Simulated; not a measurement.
# Si12, r2SCAN: a self-consistent calculation at fixed positions

Program: an electronic-structure code (development build), plane waves with its own PAW datasets. The cell is a known structure type with other elements put in, at an estimated volume. It was generated, and needn't be a real material.

## Input

Lengths are in Å, energies in eV and positions fractional. Keys for the starting density, mixing and convergence are left out.

```yaml
crystal:
  lattice:
    - [6.568326, 0.0, 0.0]
    - [-3.284163, 1.896116, 5.606095]
    - [3.284163, -5.688347, 0.0]
  atoms:
    - { symbol: Si, position: [0.0104, 0.6781, 0.0104] }
    - { symbol: Si, position: [0.0104, 0.6781, 0.6573] }
    - { symbol: Si, position: [0.6573, 0.6781, 0.0104] }
    - { symbol: Si, position: [0.9896, 0.3219, 0.9896] }
    - { symbol: Si, position: [0.3427, 0.3219, 0.9896] }
    - { symbol: Si, position: [0.9896, 0.3219, 0.3427] }
    - { symbol: Si, position: [0.2206, 0.0735, 0.2206] }
    - { symbol: Si, position: [0.2206, 0.0735, 0.6323] }
    - { symbol: Si, position: [0.6323, 0.0735, 0.2206] }
    - { symbol: Si, position: [0.7794, 0.9265, 0.7794] }
    - { symbol: Si, position: [0.3677, 0.9265, 0.7794] }
    - { symbol: Si, position: [0.7794, 0.9265, 0.3677] }
kpoints:
  mp_grid: { grid: [4, 3, 4], shift: [0.0, 0.0, 0.0] }
magnetization:
  spin_polarized: false
scf:
  occupations: { method: gaussian, width: 0.1384 }
  lower_state_search: "off"
hamiltonian:
  pseudopotentials: { kind: paw }
  xc: r2scan
basis:
  ecutwfc: 500
```

## Result

- Free energy: -7657.8103 eV per cell, -638.1509 eV per atom (its zero depends on the PAW datasets)
- Energy extrapolated to zero smearing: -7657.7761 eV per cell
- Valence electrons: 48
- k-points at the start of the run: 17
- Spin: not polarised

Electrons near each atom are the smooth valence density's integral over a sphere (radii in Å: Si 1.40). The spheres may overlap, only waves up to 11 Å⁻¹ are summed, and the values aren't ionic charges.

| Atom | Electrons |
|---|---|
| Si 1 | 3.91 |
| Si 2 | 3.90 |
| Si 3 | 3.90 |
| Si 4 | 3.91 |
| Si 5 | 3.90 |
| Si 6 | 3.90 |
| Si 7 | 3.73 |
| Si 8 | 3.73 |
| Si 9 | 3.73 |
| Si 10 | 3.73 |
| Si 11 | 3.73 |
| Si 12 | 3.73 |

Long-wave Fourier components of the smooth valence density, as its integral over the cell times exp(-iG·r), in electrons:

| h k l | d, Å | Re | Im |
|---|---|---|---|
| 0 1 0 | 5.606 | 7.73 | 0.00 |
| 1 -1 1 | 5.388 | 6.09 | 0.00 |
| 0 0 1 | 5.388 | 6.10 | 0.00 |
| 1 0 0 | 5.388 | 6.10 | 0.00 |
| 0 1 -1 | 4.712 | 1.35 | 0.00 |
| 1 0 1 | 4.712 | 1.35 | 0.00 |
| 1 -1 0 | 4.712 | 1.35 | 0.00 |
| 1 1 0 | 3.381 | -5.99 | 0.00 |
| 1 -2 1 | 3.381 | -5.97 | 0.00 |
| 0 1 1 | 3.381 | -5.99 | 0.00 |
| 1 -1 2 | 3.284 | -2.45 | 0.00 |
| 1 0 -1 | 3.284 | -2.40 | 0.00 |
| 2 -1 1 | 3.284 | -2.45 | 0.00 |
| 0 2 -1 | 2.895 | -1.35 | 0.00 |

This state isn't known to be the ground state.
